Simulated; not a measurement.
# Pd2Ba2, r2SCAN: a self-consistent calculation at fixed positions

Program: an electronic-structure code (development build), plane waves with its own PAW datasets. The cell is a known structure type with other elements put in, at an estimated volume. It was generated, and needn't be a real material.

## Input

Lengths are in Å, energies in eV and positions fractional. Keys for the starting density, mixing and convergence are left out.

```yaml
crystal:
  lattice:
    - [2.533889, 4.388824, 0.0]
    - [-2.533889, 4.388824, 0.0]
    - [0.0, 0.0, 5.431551]
  atoms:
    - { symbol: Pd, position: [0.0, 0.0, 0.0] }
    - { symbol: Pd, position: [0.0, 0.0, 0.5] }
    - { symbol: Ba, position: [0.3333, 0.3334, 0.25] }
    - { symbol: Ba, position: [0.6666, 0.6667, 0.75] }
kpoints:
  mp_grid: { grid: [4, 4, 4], shift: [0.0, 0.0, 0.0] }
magnetization:
  spin_polarized: false
scf:
  occupations: { method: cold, width: 0.2703 }
  lower_state_search: "off"
hamiltonian:
  pseudopotentials: { kind: paw }
  xc: r2scan
basis:
  ecutwfc: 500
```

## Result

- Free energy: -25902.6795 eV per cell, -6475.6699 eV per atom (its zero depends on the PAW datasets)
- Energy extrapolated to zero smearing: -25902.6732 eV per cell
- Valence electrons: 56
- k-points at the start of the run: 21
- Spin: not polarised

Electrons near each atom are the smooth valence density's integral over a sphere (radii in Å: Pd 1.40, Ba 1.40). The spheres may overlap, only waves up to 11 Å⁻¹ are summed, and the values aren't ionic charges.

| Atom | Electrons |
|---|---|
| Pd 1 | 17.34 |
| Pd 2 | 17.34 |
| Ba 3 | 7.39 |
| Ba 4 | 7.39 |

Long-wave Fourier components of the smooth valence density, as the integral over the cell of the density times exp(-iG·r), in electrons:

| h k l | d, Å | Re | Im |
|---|---|---|---|
| 0 1 0 | 4.389 | 23.7 | 0.00 |
| 1 0 0 | 4.389 | 23.7 | 0.00 |
| 1 1 0 | 4.389 | 23.7 | 0.00 |
| 0 1 1 | 3.414 | -7.32 | 0.00 |
| 0 1 -1 | 3.414 | 7.32 | 0.00 |
| 1 0 1 | 3.414 | -7.32 | 0.00 |
| 1 0 -1 | 3.414 | 7.32 | 0.00 |
| 1 1 1 | 3.414 | 7.32 | 0.00 |
| 1 1 -1 | 3.414 | -7.32 | 0.00 |
| 0 0 2 | 2.716 | 15.7 | 0.00 |
| 1 -1 0 | 2.534 | 24.6 | 0.00 |
| 1 2 0 | 2.534 | 24.6 | 0.00 |
| 2 1 0 | 2.534 | 24.6 | 0.00 |
| 0 1 2 | 2.309 | 19.8 | 0.00 |

This state isn't known to be the ground state.
